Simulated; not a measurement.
# AmO2, LDA +U with spin-orbit coupling: a self-consistent calculation at fixed positions

Program: an electronic-structure code (development build), plane waves with its own PAW datasets. The cell is a known structure type with other elements put in, at an estimated volume. It was generated, and needn't be a real material.

## Input

Lengths are in Å, energies in eV and positions fractional. Keys for the starting density, mixing and convergence are left out.

```yaml
crystal:
  lattice:
    - [0.0, 2.73975088, 2.73975088]
    - [2.73975088, 0.0, 2.73975088]
    - [2.73975088, 2.73975088, 0.0]
  atoms:
    - { symbol: Am, position: [0.0, 0.0, 0.0] }
    - { symbol: O, position: [0.25, 0.25, 0.25] }
    - { symbol: O, position: [0.75, 0.75, 0.75] }
kpoints:
  mp_grid: { grid: [6, 6, 6], shift: [0.0, 0.0, 0.0] }
magnetization:
  noncollinear: true
  spin_orbit: true
scf:
  occupations: { method: fermi_dirac, width: 0.0132 }
hamiltonian:
  pseudopotentials: { kind: paw_fr }
  xc: lda
  hubbard:
    projectors: all-electron-ortho-atomic
    sites: [{ species: Am, l: f, u_eff: 4.04 }]
basis:
  ecutwfc: 420
```

## Result

- Free energy: -16422.9435 eV per cell, -5474.3145 eV per atom (its zero depends on the PAW datasets)
- Energy extrapolated to zero smearing: -16422.9421 eV per cell
- Valence electrons: 29
- k-points at the start of the run: 16
- Spin: spinor wavefunctions, with every site's spin moment under 0.01 μB

Electrons near each atom are the smooth valence density's integral over a sphere (radii in Å: Am 1.40, O 0.95). The spheres may overlap, only waves up to 11 Å⁻¹ are summed, and the values aren't ionic charges.

| Atom | Electrons |
|---|---|
| Am 1 | 14.22 |
| O 2 | 5.65 |
| O 3 | 5.65 |

Eigenvalues of the Hubbard occupation matrices (spin and orbital together):

- Am 1 5f: 0.04 0.04 0.04 0.04 0.04 0.04 0.08 0.08 0.73 0.73 0.99 0.99 0.99 0.99

Long-wave Fourier components of the smooth valence density, as the integral over the cell of the density times exp(-iG·r), in electrons:

| h k l | d, Å | Re | Im |
|---|---|---|---|
| 0 0 1 | 3.164 | 8.99 | 0.00 |
| 0 1 0 | 3.164 | 8.99 | 0.00 |
| 1 0 0 | 3.164 | 8.99 | 0.00 |
| 1 1 1 | 3.164 | 8.99 | 0.00 |
| 0 1 1 | 2.740 | -0.87 | 0.00 |
| 1 0 1 | 2.740 | -0.87 | 0.00 |
| 1 1 0 | 2.740 | -0.87 | 0.00 |
| 0 1 -1 | 1.937 | 9.96 | 0.00 |
| 1 0 -1 | 1.937 | 9.96 | 0.00 |
| 1 1 2 | 1.937 | 9.96 | 0.00 |
| 1 -1 0 | 1.937 | 9.96 | 0.00 |
| 1 2 1 | 1.937 | 9.96 | 0.00 |
| 2 1 1 | 1.937 | 9.96 | 0.00 |
| 0 1 2 | 1.652 | 2.81 | 0.00 |

A later search on this cell and these settings reached a state 486 meV per atom lower, so the state above isn't the ground state. An open f shell has many self-consistent states, and a run often ends in a higher one.
